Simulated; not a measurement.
# Mg6Sb4, r2SCAN: a self-consistent calculation at fixed positions

Program: an electronic-structure code (development build), plane waves with its own PAW datasets. The cell is disordered. It was generated, and needn't be a real material.

## Input

Lengths are in Å, energies in eV and positions fractional. Keys for the starting density, mixing and convergence are left out.

```yaml
crystal:
  lattice:
    - [6.519087, -0.994514, 0.030502]
    - [0.048035, 5.733536, 1.457176]
    - [0.665136, -0.309531, 7.622818]
  atoms:
    - { symbol: Mg, position: [0.457198, 0.007909, 0.66028] }
    - { symbol: Mg, position: [0.937359, 0.217993, 0.63014] }
    - { symbol: Mg, position: [0.092258, 0.025937, 0.987116] }
    - { symbol: Mg, position: [0.802256, 0.168119, 0.267756] }
    - { symbol: Sb, position: [0.131905, 0.593672, 0.273182] }
    - { symbol: Sb, position: [0.931321, 0.636809, 0.806898] }
    - { symbol: Sb, position: [0.721823, 0.644582, 0.463332] }
    - { symbol: Sb, position: [0.345218, 0.469093, 0.743267] }
    - { symbol: Mg, position: [0.33629, 0.159874, 0.279715] }
    - { symbol: Mg, position: [0.543208, 0.718529, 0.024216] }
kpoints:
  mp_grid: { grid: [3, 3, 3], shift: [0.0, 0.0, 0.0] }
magnetization:
  spin_polarized: false
scf:
  occupations: { method: gaussian, width: 0.0127 }
  lower_state_search: "off"
hamiltonian:
  pseudopotentials: { kind: paw }
  xc: r2scan
basis:
  ecutwfc: 500
```

## Result

- Free energy: -37553.4947 eV per cell, -3755.3495 eV per atom (its zero depends on the PAW datasets)
- Energy extrapolated to zero smearing: -37553.4941 eV per cell
- Valence electrons: 120
- k-points at the start of the run: 14
- Spin: not polarised

Electrons near each atom are the smooth valence density's integral over a sphere (radii in Å: Mg 1.40, Sb 1.40). The spheres may overlap, only waves up to 11 Å⁻¹ are summed, and the values aren't ionic charges.

| Atom | Electrons |
|---|---|
| Mg 1 | 8.76 |
| Mg 2 | 8.77 |
| Mg 3 | 8.82 |
| Mg 4 | 8.76 |
| Sb 5 | 13.06 |
| Sb 6 | 13.01 |
| Sb 7 | 13.00 |
| Sb 8 | 13.07 |
| Mg 9 | 8.75 |
| Mg 10 | 8.71 |

Long-wave Fourier components of the smooth valence density, as its integral over the cell times exp(-iG·r), in electrons:

| h k l | d, Å | Re | Im |
|---|---|---|---|
| 0 0 1 | 7.430 | -6.63 | 5.35 |
| 1 0 0 | 6.478 | 7.85 | -2.80 |
| 0 1 0 | 5.713 | -12.6 | 7.23 |
| 1 0 1 | 5.228 | 3.85 | -13.2 |
| 0 1 1 | 5.113 | 2.18 | 1.03 |
| 1 -1 0 | 4.675 | 4.07 | 2.67 |
| 1 0 -1 | 4.598 | 3.24 | -8.79 |
| 1 -1 -1 | 4.127 | 6.25 | -6.72 |
| 0 1 -1 | 4.108 | 9.39 | 13.9 |
| 1 1 0 | 3.978 | -12.6 | -2.88 |
| 1 1 1 | 3.909 | 11.8 | -4.78 |
| 1 -1 1 | 3.806 | 6.69 | 8.31 |
| 0 0 2 | 3.715 | -22.3 | 2.52 |
| 0 1 2 | 3.491 | 0.61 | 3.70 |

This state isn't known to be the ground state.
